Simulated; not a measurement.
# Tl2N6NaTi, LDA +U: a self-consistent calculation at fixed positions

Program: an electronic-structure code (development build), plane waves with its own PAW datasets. The cell is a known structure type with other elements put in, at an estimated volume. It was generated, and needn't be a real material.

## Input

Lengths are in Å, energies in eV and positions fractional. Keys for the starting density, mixing and convergence are left out.

```yaml
crystal:
  lattice:
    - [0.0, 4.25534614, 4.25534614]
    - [4.25534614, 0.0, 4.25534614]
    - [4.25534614, 4.25534614, 0.0]
  atoms:
    - { symbol: Tl, position: [0.25, 0.25, 0.25], spin: 0.6 }
    - { symbol: Tl, position: [0.75, 0.75, 0.75], spin: 0.6 }
    - { symbol: "N", position: [0.765, 0.235, 0.235], spin: 0.6 }
    - { symbol: "N", position: [0.235, 0.765, 0.235], spin: 0.6 }
    - { symbol: "N", position: [0.235, 0.765, 0.765], spin: 0.6 }
    - { symbol: "N", position: [0.765, 0.235, 0.765], spin: 0.6 }
    - { symbol: "N", position: [0.235, 0.235, 0.765], spin: 0.6 }
    - { symbol: "N", position: [0.765, 0.765, 0.235], spin: 0.6 }
    - { symbol: Na, position: [0.5, 0.5, 0.5], spin: 0.6 }
    - { symbol: Ti, position: [0.0, 0.0, 0.0], spin: 0.26 }
kpoints:
  mp_grid: { grid: [4, 4, 4], shift: [0.0, 0.0, 0.0] }
magnetization:
  spin_polarized: true
  magnetic_field: 4.69
scf:
  occupations: { method: fermi_dirac }
hamiltonian:
  pseudopotentials: { kind: paw }
  xc: lda
  hubbard:
    projectors: all-electron-ortho-atomic
    sites: [{ species: Ti, l: d, u_eff: 1.34 }]
basis:
  ecutwfc: 420
```

## Result

- Free energy: -28435.8333 eV per cell, -2843.5833 eV per atom (its zero depends on the PAW datasets)
- Valence electrons: 77
- Spin: collinear
- Total spin moment of the cell: about 8.1 μB

Electrons near each atom are the smooth valence density's integral over a sphere (radii in Å: Tl 1.40, N 1.02, Na 1.40, Ti 1.40). The spheres may overlap, only waves up to 11 Å⁻¹ are summed, and the values aren't ionic charges. The spin moments are the program's own, from other spheres that don't overlap.

| Atom | Electrons | Spin moment, μB |
|---|---|---|
| Tl 1 | 11.05 | 0.06 |
| Tl 2 | 11.05 | 0.06 |
| N 3 | 4.40 | 1.05 |
| N 4 | 4.40 | 1.05 |
| N 5 | 4.40 | 1.05 |
| N 6 | 4.40 | 1.05 |
| N 7 | 4.40 | 1.05 |
| N 8 | 4.40 | 1.05 |
| Na 9 | 8.83 | 0.01 |
| Ti 10 | 12.01 | -0.12 |

Eigenvalues of the Hubbard occupation matrices (spin up; spin down):

- Ti 10 3d: 0.17 0.17 0.17 0.33 0.33; 0.21 0.21 0.21 0.39 0.39

Long-wave Fourier components of the smooth valence density, as its integral over the cell times exp(-iG·r), in electrons:

| h k l | d, Å | Re | Im |
|---|---|---|---|
| 0 0 1 | 4.914 | 4.15 | 0.00 |
| 0 1 0 | 4.914 | 4.15 | 0.00 |
| 1 0 0 | 4.914 | 4.15 | 0.00 |
| 1 1 1 | 4.914 | 4.15 | 0.00 |
| 0 1 1 | 4.255 | 6.65 | 0.00 |
| 1 0 1 | 4.255 | 6.65 | 0.00 |
| 1 1 0 | 4.255 | 6.65 | 0.00 |
| 0 1 -1 | 3.009 | 21.4 | 0.00 |
| 1 0 -1 | 3.009 | 21.4 | 0.00 |
| 1 1 2 | 3.009 | 21.4 | 0.00 |
| 1 2 1 | 3.009 | 21.4 | 0.00 |
| 1 -1 0 | 3.009 | 21.4 | 0.00 |
| 2 1 1 | 3.009 | 21.4 | 0.00 |
| 1 1 -1 | 2.566 | -0.39 | 0.00 |

This state isn't known to be the ground state.
